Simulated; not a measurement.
# PrOsAl4Si2Pd3Ta, r2SCAN: a self-consistent calculation at fixed positions

Program: an electronic-structure code (development build), plane waves with its own PAW datasets. The cell is a stack of two films. It was generated, and needn't be a real material.

## Input

Lengths are in Å, energies in eV and positions fractional. Keys for the starting density, mixing and convergence are left out.

```yaml
crystal:
  lattice:
    - [4.092163, 0.069941, 0.019082]
    - [-0.069941, -3.882776, -0.026253]
    - [0.062933, 0.086585, 13.658352]
  atoms:
    - { symbol: Pr, position: [0.704616, 0.534657, 0.16376] }
    - { symbol: Os, position: [0.723497, 0.538361, 0.488903] }
    - { symbol: Al, position: [0.212125, 0.534835, 0.601507] }
    - { symbol: Al, position: [0.712873, 0.045801, 0.600876] }
    - { symbol: Al, position: [0.173557, 0.51411, 0.376914] }
    - { symbol: Al, position: [0.720748, 0.043992, 0.373985] }
    - { symbol: Si, position: [0.211326, 0.042455, 0.061321] }
    - { symbol: Si, position: [0.227607, 0.025808, 0.251762] }
    - { symbol: Pd, position: [0.868018, 0.90419, 0.901145] }
    - { symbol: Pd, position: [0.376066, 0.393988, 0.904421] }
    - { symbol: Ta, position: [0.376212, 0.912113, 0.765554] }
    - { symbol: Pd, position: [0.875864, 0.404074, 0.768899] }
kpoints:
  mp_grid: { grid: [5, 5, 2], shift: [0.0, 0.5, 0.5] }
magnetization:
  spin_polarized: false
scf:
  occupations: { method: methfessel_paxton, width: 0.0117 }
  lower_state_search: standard
hamiltonian:
  pseudopotentials: { kind: paw }
  xc: r2scan
basis:
  ecutwfc: 500
```

## Result

- Free energy: -52688.7691 eV per cell, -4390.7308 eV per atom (its zero depends on the PAW datasets)
- Energy extrapolated to zero smearing: -52688.7691 eV per cell
- Valence electrons: 116
- k-points at the start of the run: 25
- Spin: not polarised

Electrons near each atom are the smooth valence density's integral over a sphere (radii in Å: Pr 1.40, Os 1.40, Al 1.40, Si 1.40, Pd 1.40, Ta 1.40). The spheres may overlap, only waves up to 11 Å⁻¹ are summed, and the values aren't ionic charges.

| Atom | Electrons |
|---|---|
| Pr 1 | 10.41 |
| Os 2 | 15.29 |
| Al 3 | 2.29 |
| Al 4 | 2.42 |
| Al 5 | 2.39 |
| Al 6 | 2.38 |
| Si 7 | 3.15 |
| Si 8 | 3.48 |
| Pd 9 | 17.39 |
| Pd 10 | 17.38 |
| Ta 11 | 11.09 |
| Pd 12 | 17.52 |

Long-wave Fourier components of the smooth valence density, as its integral over the cell times exp(-iG·r), in electrons:

| h k l | d, Å | Re | Im |
|---|---|---|---|
| 0 0 1 | 13.657 | 18.0 | 32.6 |
| 0 0 2 | 6.829 | -6.05 | 27.4 |
| 0 0 3 | 4.552 | -32.4 | 3.49 |
| 1 0 0 | 4.090 | 0.29 | 19.6 |
| 1 0 1 | 3.928 | 1.32 | -3.50 |
| 1 0 -1 | 3.909 | 0.75 | -13.3 |
| 0 1 0 | 3.881 | -18.5 | -0.88 |
| 0 1 -1 | 3.746 | 3.80 | -4.00 |
| 0 1 1 | 3.720 | 12.9 | -2.53 |
| 1 0 2 | 3.523 | -3.39 | 6.33 |
| 1 0 -2 | 3.495 | -6.33 | 1.70 |
| 0 0 4 | 3.414 | 3.50 | 13.7 |
| 0 1 -2 | 3.393 | -5.93 | 1.81 |
| 0 1 2 | 3.356 | -1.42 | 6.91 |

This state isn't known to be the ground state.
